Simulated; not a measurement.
# Pb2Ni3S2, PBE with spin-orbit coupling: a self-consistent calculation at fixed positions

Program: an electronic-structure code (development build), plane waves with its own PAW datasets. The cell matches entry 9000048 of the Crystallography Open Database, at 0.989 times its volume per atom.

## Input

Lengths are in Å, energies in eV and positions fractional. Keys for the starting density, mixing and convergence are left out.

```yaml
crystal:
  lattice:
    - [2.777891, -1.603814, -4.536272]
    - [0.0, 3.207637, -4.536272]
    - [2.777891, 1.603814, 4.536272]
  atoms:
    - { symbol: Pb, position: [0.0, 0.0, 0.0] }
    - { symbol: Pb, position: [0.5, 0.5, 0.5] }
    - { symbol: Ni, position: [0.5, 0.0, 0.5], spin: 2, spin_axis: [0.5, 0.28867, 0.8165] }
    - { symbol: Ni, position: [0.0, 0.5, 0.5], spin: 2, spin_axis: [0.5, 0.28867, 0.8165] }
    - { symbol: Ni, position: [0.0, 0.0, 0.5], spin: 2, spin_axis: [0.5, 0.28867, 0.8165] }
    - { symbol: S, position: [0.285, 0.285, 0.855] }
    - { symbol: S, position: [0.715, 0.715, 0.145] }
kpoints:
  mp_grid: { grid: [4, 4, 4], shift: [0.0, 0.0, 0.0] }
magnetization:
  noncollinear: true
  spin_orbit: true
scf:
  occupations: { method: gaussian, width: 0.0171 }
hamiltonian:
  pseudopotentials: { kind: paw_fr }
  xc: pbe
basis:
  ecutwfc: 420
```

## Result

- Free energy: -43216.1413 eV per cell, -6173.7345 eV per atom (its zero depends on the PAW datasets)
- Energy extrapolated to zero smearing: -43216.1410 eV per cell
- Valence electrons: 94
- k-points at the start of the run: 36
- Spin: spinor wavefunctions
- Total spin moment of the cell: about (0.2, 0.1, 0.1) μB

Electrons near each atom are the smooth valence density's integral over a sphere (radii in Å: Pb 1.40, Ni 1.38, S 1.32). The spheres may overlap, only waves up to 11 Å⁻¹ are summed, and the values aren't ionic charges. The spin moments are the program's own, under a smooth weight round each atom that overlaps its neighbours', so an atom can show some of a neighbour's spin and they needn't add up to the total.

| Atom | Electrons | Spin moment (x, y, z), μB |
|---|---|---|
| Pb 1 | 12.04 | 0.00, 0.00, 0.00 |
| Pb 2 | 12.06 | 0.00, 0.00, 0.00 |
| Ni 3 | 17.77 | 0.06, 0.03, 0.02 |
| Ni 4 | 17.77 | 0.05, 0.03, 0.02 |
| Ni 5 | 17.77 | 0.05, 0.03, 0.02 |
| S 6 | 5.39 | 0.01, 0.01, 0.01 |
| S 7 | 5.39 | 0.01, 0.01, 0.01 |

Long-wave Fourier components of the smooth valence density, as its integral over the cell times exp(-iG·r), in electrons:

| h k l | d, Å | Re | Im |
|---|---|---|---|
| 0 1 0 | 4.536 | 13.9 | 0.00 |
| 0 0 1 | 4.536 | -42.2 | 0.00 |
| 1 0 0 | 4.536 | 13.9 | 0.00 |
| 1 1 -1 | 4.536 | 13.9 | 0.00 |
| 1 1 0 | 3.929 | -3.01 | 0.00 |
| 0 1 -1 | 3.929 | -3.01 | 0.00 |
| 1 0 -1 | 3.929 | -3.01 | 0.00 |
| 0 1 1 | 2.778 | 3.48 | 0.00 |
| 1 -1 0 | 2.778 | 5.07 | 0.00 |
| 1 0 1 | 2.778 | 3.48 | 0.00 |
| 1 2 -1 | 2.778 | 5.07 | 0.00 |
| 1 1 -2 | 2.778 | 3.48 | 0.00 |
| 2 1 -1 | 2.778 | 5.07 | 0.00 |
| 1 -1 -1 | 2.369 | 13.8 | 0.00 |

This state isn't known to be the ground state.
